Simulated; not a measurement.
# SeO4Zn, r2SCAN: a self-consistent calculation at fixed positions

Program: an electronic-structure code (development build), plane waves with its own PAW datasets. The cell is a known structure type with other elements put in, at an estimated volume. It was generated, and needn't be a real material.

## Input

Lengths are in Å, energies in eV and positions fractional. Keys for the starting density, mixing and convergence are left out.

```yaml
crystal:
  lattice:
    - [0.0, 3.684305, 3.684305]
    - [3.684305, 0.0, 3.684305]
    - [3.684305, 3.684305, 0.0]
  atoms:
    - { symbol: Se, position: [0.0, 0.0, 0.0] }
    - { symbol: O, position: [0.88, 0.88, 0.88] }
    - { symbol: O, position: [0.88, 0.88, 0.36] }
    - { symbol: O, position: [0.36, 0.88, 0.88] }
    - { symbol: O, position: [0.88, 0.36, 0.88] }
    - { symbol: Zn, position: [0.75, 0.75, 0.75] }
kpoints:
  mp_grid: { grid: [4, 4, 4], shift: [0.0, 0.0, 0.0] }
magnetization:
  spin_polarized: false
scf:
  occupations: { method: fermi_dirac }
  lower_state_search: "off"
hamiltonian:
  pseudopotentials: { kind: paw }
  xc: r2scan
basis:
  ecutwfc: 500
```

## Result

- Free energy: -11069.3168 eV per cell, -1844.8861 eV per atom (its zero depends on the PAW datasets)
- Energy extrapolated to zero smearing: -11069.3168 eV per cell
- Valence electrons: 52
- k-points at the start of the run: 8
- Spin: not polarised

Electrons near each atom are the smooth valence density's integral over a sphere (radii in Å: Se 1.40, O 0.95, Zn 1.40). The spheres may overlap, only waves up to 11 Å⁻¹ are summed, and the values aren't ionic charges.

| Atom | Electrons |
|---|---|
| Se 1 | 20.38 |
| O 2 | 6.20 |
| O 3 | 6.20 |
| O 4 | 6.20 |
| O 5 | 6.20 |
| Zn 6 | 14.70 |

Long-wave Fourier components of the smooth valence density, as the integral over the cell of the density times exp(-iG·r), in electrons:

| h k l | d, Å | Re | Im |
|---|---|---|---|
| 0 0 1 | 4.254 | 20.6 | 16.5 |
| 0 1 0 | 4.254 | 20.6 | 16.5 |
| 1 0 0 | 4.254 | 20.6 | 16.5 |
| 1 1 1 | 4.254 | 20.6 | -16.5 |
| 0 1 1 | 3.684 | 3.77 | 0.00 |
| 1 0 1 | 3.684 | 3.77 | 0.00 |
| 1 1 0 | 3.684 | 3.77 | 0.00 |
| 0 1 -1 | 2.605 | 17.3 | 0.00 |
| 1 0 -1 | 2.605 | 17.3 | 0.00 |
| 1 1 2 | 2.605 | 17.3 | 0.00 |
| 1 2 1 | 2.605 | 17.3 | 0.00 |
| 1 -1 0 | 2.605 | 17.3 | 0.00 |
| 2 1 1 | 2.605 | 17.3 | 0.00 |
| 0 1 2 | 2.222 | 3.73 | -1.86 |

This state isn't known to be the ground state.
